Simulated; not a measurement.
# Fe2Se2, a composed functional: a self-consistent calculation at fixed positions

Program: an electronic-structure code (development build), plane waves with its own PAW datasets. The cell matches entry 9015076 of the Crystallography Open Database, at 1.024 times its volume per atom.

## Input

Lengths are in Å, energies in eV and positions fractional. Keys for the starting density, mixing and convergence are left out.

```yaml
crystal:
  lattice:
    - [3.66547, 0.0, 0.0]
    - [-1.832735, 3.174392, 0.0]
    - [0.0, 0.0, 5.994193]
  atoms:
    - { symbol: Fe, position: [0.0, 0.0, 0.0], spin: 4.0 }
    - { symbol: Fe, position: [0.0, 0.0, 0.5], spin: -4.0 }
    - { symbol: Se, position: [0.33333, 0.66667, 0.25], spin: 0.0 }
    - { symbol: Se, position: [0.66666, 0.33333, 0.75], spin: 0.0 }
kpoints:
  mp_grid: { grid: [6, 6, 3], shift: [0, 0, 0] }
magnetization:
  spin_polarized: true
scf:
  occupations: { method: fermi_dirac }
hamiltonian:
  pseudopotentials: { kind: paw }
  xc:
    exchange: pbe
    correlation: pbe
    exx: { coeff: 0.19, omega: 0.187 }
basis:
  ecutwfc: 420
```

## Result

- Free energy: -19900.7209 eV per cell, -4975.1802 eV per atom (its zero depends on the PAW datasets)
- Energy extrapolated to zero smearing: -19900.7200 eV per cell
- Valence electrons: 64
- k-points at the start of the run: 17
- Spin: collinear
- Total spin moment of the cell: about 0.0 μB

Electrons near each atom are the smooth valence density's integral over a sphere (radii in Å: Fe 1.40, Se 1.40). The spheres may overlap, only waves up to 11 Å⁻¹ are summed, and the values aren't ionic charges. The spin moments are the program's own, from other spheres that don't overlap.

| Atom | Electrons | Spin moment, μB |
|---|---|---|
| Fe 1 | 15.30 | 3.38 |
| Fe 2 | 15.30 | -3.38 |
| Se 3 | 15.26 | 0.00 |
| Se 4 | 15.26 | 0.00 |

Long-wave Fourier components of the smooth valence density, as its integral over the cell times exp(-iG·r), in electrons:

| h k l | d, Å | Re | Im |
|---|---|---|---|
| 0 1 0 | 3.174 | 12.1 | 0.00 |
| 1 0 0 | 3.174 | 12.0 | 0.00 |
| 1 -1 0 | 3.174 | 12.0 | 0.00 |
| 0 0 2 | 2.997 | 0.90 | 0.00 |
| 0 1 1 | 2.805 | 17.9 | 0.00 |
| 0 1 -1 | 2.805 | -17.9 | 0.00 |
| 1 0 1 | 2.805 | -18.1 | 0.00 |
| 1 0 -1 | 2.805 | 18.1 | 0.00 |
| 1 -1 1 | 2.805 | 18.1 | 0.00 |
| 1 -1 -1 | 2.805 | -18.1 | 0.00 |
| 0 1 2 | 2.179 | 26.7 | 0.00 |
| 0 1 -2 | 2.179 | 26.7 | 0.00 |
| 1 0 2 | 2.179 | 26.7 | 0.00 |
| 1 0 -2 | 2.179 | 26.7 | 0.00 |

This state isn't known to be the ground state.
